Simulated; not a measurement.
# Mg2V4O8, PBE +U: a self-consistent calculation at fixed positions

Program: an electronic-structure code (development build), plane waves with its own PAW datasets. The cell matches entry 9012338 of the Crystallography Open Database, at 1.025 times its volume per atom.

## Input

Lengths are in Å, energies in eV and positions fractional. Keys for the starting density, mixing and convergence are left out.

```yaml
crystal:
  lattice:
    - [0.0, 4.24516326, 4.24516326]
    - [4.24516326, 0.0, 4.24516326]
    - [4.24516326, 4.24516326, 0.0]
  atoms:
    - { symbol: Mg, position: [0.0, 0.0, 0.0], spin: 0.0 }
    - { symbol: Mg, position: [0.25, 0.25, 0.25], spin: 0.0 }
    - { symbol: V, position: [0.625, 0.625, 0.625], spin: 2.0 }
    - { symbol: V, position: [0.125, 0.625, 0.625], spin: 2.0 }
    - { symbol: V, position: [0.625, 0.625, 0.125], spin: -2.0 }
    - { symbol: V, position: [0.625, 0.125, 0.625], spin: -2.0 }
    - { symbol: O, position: [0.384, 0.384, 0.384], spin: 0.0 }
    - { symbol: O, position: [0.402, 0.866, 0.866], spin: 0.0 }
    - { symbol: O, position: [0.384, 0.384, 0.848], spin: 0.0 }
    - { symbol: O, position: [0.866, 0.402, 0.866], spin: 0.0 }
    - { symbol: O, position: [0.848, 0.384, 0.384], spin: 0.0 }
    - { symbol: O, position: [0.866, 0.866, 0.866], spin: 0.0 }
    - { symbol: O, position: [0.384, 0.848, 0.384], spin: 0.0 }
    - { symbol: O, position: [0.866, 0.866, 0.402], spin: 0.0 }
kpoints:
  mp_grid: { grid: [4, 4, 4], shift: [0.0, 0.0, 0.0] }
magnetization:
  spin_polarized: true
scf:
  occupations: { method: cold, width: 0.0328 }
hamiltonian:
  pseudopotentials: { kind: paw }
  xc: pbe
  hubbard: { projectors: atomic, sites: [{ species: V, l: d, u_eff: 4.58 }] }
basis:
  ecutwfc: 420
```

## Result

- Free energy: -20035.6049 eV per cell, -1431.1146 eV per atom (its zero depends on the PAW datasets)
- Energy extrapolated to zero smearing: -20035.6049 eV per cell
- Valence electrons: 120
- k-points at the start of the run: 36 (the crystal's symmetry wasn't imposed)
- Spin: collinear
- Total spin moment of the cell: about 0.0 μB

Electrons near each atom are the smooth valence density's integral over a sphere (radii in Å: Mg 1.40, V 1.40, O 0.95). The spheres may overlap, only waves up to 11 Å⁻¹ are summed, and the values aren't ionic charges. The spin moments are the program's own, from other spheres that don't overlap.

| Atom | Electrons | Spin moment, μB |
|---|---|---|
| Mg 1 | 9.80 | 0.00 |
| Mg 2 | 9.80 | 0.00 |
| V 3 | 12.61 | 1.57 |
| V 4 | 12.62 | 1.58 |
| V 5 | 12.61 | -1.57 |
| V 6 | 12.62 | -1.58 |
| O 7 | 5.78 | 0.02 |
| O 8 | 5.78 | 0.00 |
| O 9 | 5.78 | -0.02 |
| O 10 | 5.78 | 0.00 |
| O 11 | 5.78 | 0.00 |
| O 12 | 5.78 | 0.02 |
| O 13 | 5.78 | 0.00 |
| O 14 | 5.78 | -0.02 |

Long-wave Fourier components of the smooth valence density, as its integral over the cell times exp(-iG·r), in electrons:

| h k l | d, Å | Re | Im |
|---|---|---|---|
| 0 0 1 | 4.902 | -9.17 | 9.17 |
| 0 1 0 | 4.902 | -9.18 | 9.18 |
| 1 0 0 | 4.902 | -9.18 | 9.18 |
| 1 1 1 | 4.902 | -9.17 | -9.17 |
| 0 1 -1 | 3.002 | 14.7 | 0.00 |
| 1 0 -1 | 3.002 | 14.7 | 0.00 |
| 1 1 2 | 3.002 | 14.8 | 0.00 |
| 1 2 1 | 3.002 | 14.7 | 0.00 |
| 1 -1 0 | 3.002 | 14.8 | 0.00 |
| 2 1 1 | 3.002 | 14.7 | 0.00 |
| 1 1 -1 | 2.560 | 16.3 | -16.3 |
| 1 2 0 | 2.560 | 16.3 | 16.3 |
| 1 2 2 | 2.560 | 16.3 | -16.3 |
| 2 1 0 | 2.560 | 16.3 | 16.3 |

This state isn't known to be the ground state.
